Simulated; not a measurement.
# ReF6K2, r2SCAN: a self-consistent calculation at fixed positions

Program: an electronic-structure code (development build), plane waves with its own PAW datasets. The cell is a slab in vacuum. It was generated, and needn't be a real material.

## Input

Lengths are in Å, energies in eV and positions fractional. Keys for the starting density, mixing and convergence are left out.

```yaml
crystal:
  lattice:
    - [7.484163, 0.0, 0.0]
    - [-2.332646, -5.427103, 0.0]
    - [0.0, 0.0, 11.259381]
  atoms:
    - { symbol: Re, position: [0.093566, 0.043757, 0.065742] }
    - { symbol: F, position: [0.021783, 0.006017, 0.235427] }
    - { symbol: F, position: [0.288441, 0.384319, 0.087603] }
    - { symbol: F, position: [0.298403, 0.901373, 0.086382] }
    - { symbol: F, position: [0.905462, 0.199472, 0.048794] }
    - { symbol: F, position: [0.907619, 0.715287, 0.047453] }
    - { symbol: F, position: [0.628472, 0.31765, 0.20049] }
    - { symbol: K, position: [0.04813, 0.518632, 0.260337] }
    - { symbol: K, position: [0.602798, 0.80222, 0.180604] }
kpoints:
  mp_grid: { grid: [3, 4, 1], shift: [0.0, 0.5, 0.0] }
magnetization:
  spin_polarized: false
scf:
  occupations: { method: fermi_dirac }
  lower_state_search: "off"
hamiltonian:
  pseudopotentials: { kind: paw }
  xc: r2scan
basis:
  ecutwfc: 500
```

## Result

- Free energy: -18825.6923 eV per cell, -2091.7436 eV per atom (its zero depends on the PAW datasets)
- Energy extrapolated to zero smearing: -18825.5752 eV per cell
- Valence electrons: 75
- k-points at the start of the run: 6
- Spin: not polarised

Electrons near each atom are the smooth valence density's integral over a sphere (radii in Å: Re 1.40, F 0.96, K 1.40). The spheres may overlap, only waves up to 11 Å⁻¹ are summed, and the values aren't ionic charges.

| Atom | Electrons |
|---|---|
| Re 1 | 13.80 |
| F 2 | 6.72 |
| F 3 | 6.71 |
| F 4 | 6.69 |
| F 5 | 6.70 |
| F 6 | 6.73 |
| F 7 | 6.65 |
| K 8 | 7.78 |
| K 9 | 7.79 |

Long-wave Fourier components of the smooth valence density, as the integral over the cell of the density times exp(-iG·r), in electrons:

| h k l | d, Å | Re | Im |
|---|---|---|---|
| 0 0 1 | 11.259 | 44.0 | -46.7 |
| 1 0 0 | 6.876 | 21.2 | -5.99 |
| 1 0 1 | 5.868 | 11.5 | -15.8 |
| 1 0 -1 | 5.868 | 14.5 | 2.56 |
| 0 0 2 | 5.630 | 1.11 | -38.2 |
| 1 -1 0 | 5.428 | 11.1 | -2.74 |
| 0 1 0 | 5.427 | 11.4 | -2.66 |
| 1 -1 1 | 4.890 | 10.5 | -6.38 |
| 1 -1 -1 | 4.890 | 12.4 | 1.47 |
| 0 1 1 | 4.889 | 10.9 | -6.14 |
| 0 1 -1 | 4.889 | 13.0 | 1.64 |
| 1 0 2 | 4.356 | 2.32 | -10.7 |
| 1 0 -2 | 4.356 | 13.2 | -4.21 |
| 1 -1 2 | 3.908 | 5.98 | -11.0 |

This state isn't known to be the ground state.
